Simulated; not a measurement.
# Cd2Bi2, HSE06: a self-consistent calculation at fixed positions

Program: an electronic-structure code (development build), plane waves with its own PAW datasets. The cell is a known structure type with other elements put in, at an estimated volume. It was generated, and needn't be a real material.

## Input

Lengths are in Å, energies in eV and positions fractional. Keys for the starting density, mixing and convergence are left out.

```yaml
crystal:
  lattice:
    - [4.576793, 0.0, 0.0]
    - [-2.288396, 3.96362, 0.0]
    - [0.0, 0.0, 6.513947]
  atoms:
    - { symbol: Cd, position: [0.0, 0.0, 0.0] }
    - { symbol: Cd, position: [0.0, 0.0, 0.5] }
    - { symbol: Bi, position: [0.33333, 0.66667, 0.25] }
    - { symbol: Bi, position: [0.66666, 0.33333, 0.75] }
kpoints:
  mp_grid: { grid: [3, 3, 2], shift: [0, 0, 0] }
magnetization:
  spin_polarized: false
scf:
  occupations: { method: fermi_dirac, width: 0.147 }
hamiltonian:
  pseudopotentials: { kind: paw }
  xc: hse06
basis:
  ecutwfc: 420
```

## Result

The hybrid ran on the mesh above. Its free energy and density were then corrected to a 5×5×3 mesh, by adding the change that a PBE run showed between the two meshes.

- Free energy: -41316.3277 eV per cell, -10329.0819 eV per atom (its zero depends on the PAW datasets)
- Valence electrons: 70
- k-points at the start of the run: 6
- Spin: not polarised

Electrons near each atom are the smooth valence density's integral over a sphere (radii in Å: Cd 1.40, Bi 1.40). The spheres may overlap, only waves up to 11 Å⁻¹ are summed, and the values aren't ionic charges.

| Atom | Electrons |
|---|---|
| Cd 1 | 18.70 |
| Cd 2 | 18.70 |
| Bi 3 | 12.79 |
| Bi 4 | 12.79 |

Long-wave Fourier components of the smooth valence density, as its integral over the cell times exp(-iG·r), in electrons:

| h k l | d, Å | Re | Im |
|---|---|---|---|
| 1 -1 0 | 3.964 | 21.2 | 0.00 |
| 0 1 0 | 3.964 | 21.2 | 0.00 |
| 1 0 0 | 3.964 | 21.2 | 0.00 |
| 0 1 1 | 3.386 | 15.4 | 0.00 |
| 0 1 -1 | 3.386 | -15.4 | 0.00 |
| 1 -1 1 | 3.386 | 15.4 | 0.00 |
| 1 -1 -1 | 3.386 | -15.4 | 0.00 |
| 1 0 1 | 3.386 | -15.4 | 0.00 |
| 1 0 -1 | 3.386 | 15.4 | 0.00 |
| 0 0 2 | 3.257 | 11.2 | 0.00 |
| 0 1 2 | 2.516 | 29.8 | 0.00 |
| 0 1 -2 | 2.516 | 29.8 | 0.00 |
| 1 0 2 | 2.516 | 29.8 | 0.00 |
| 1 0 -2 | 2.516 | 29.8 | 0.00 |

This state isn't known to be the ground state.
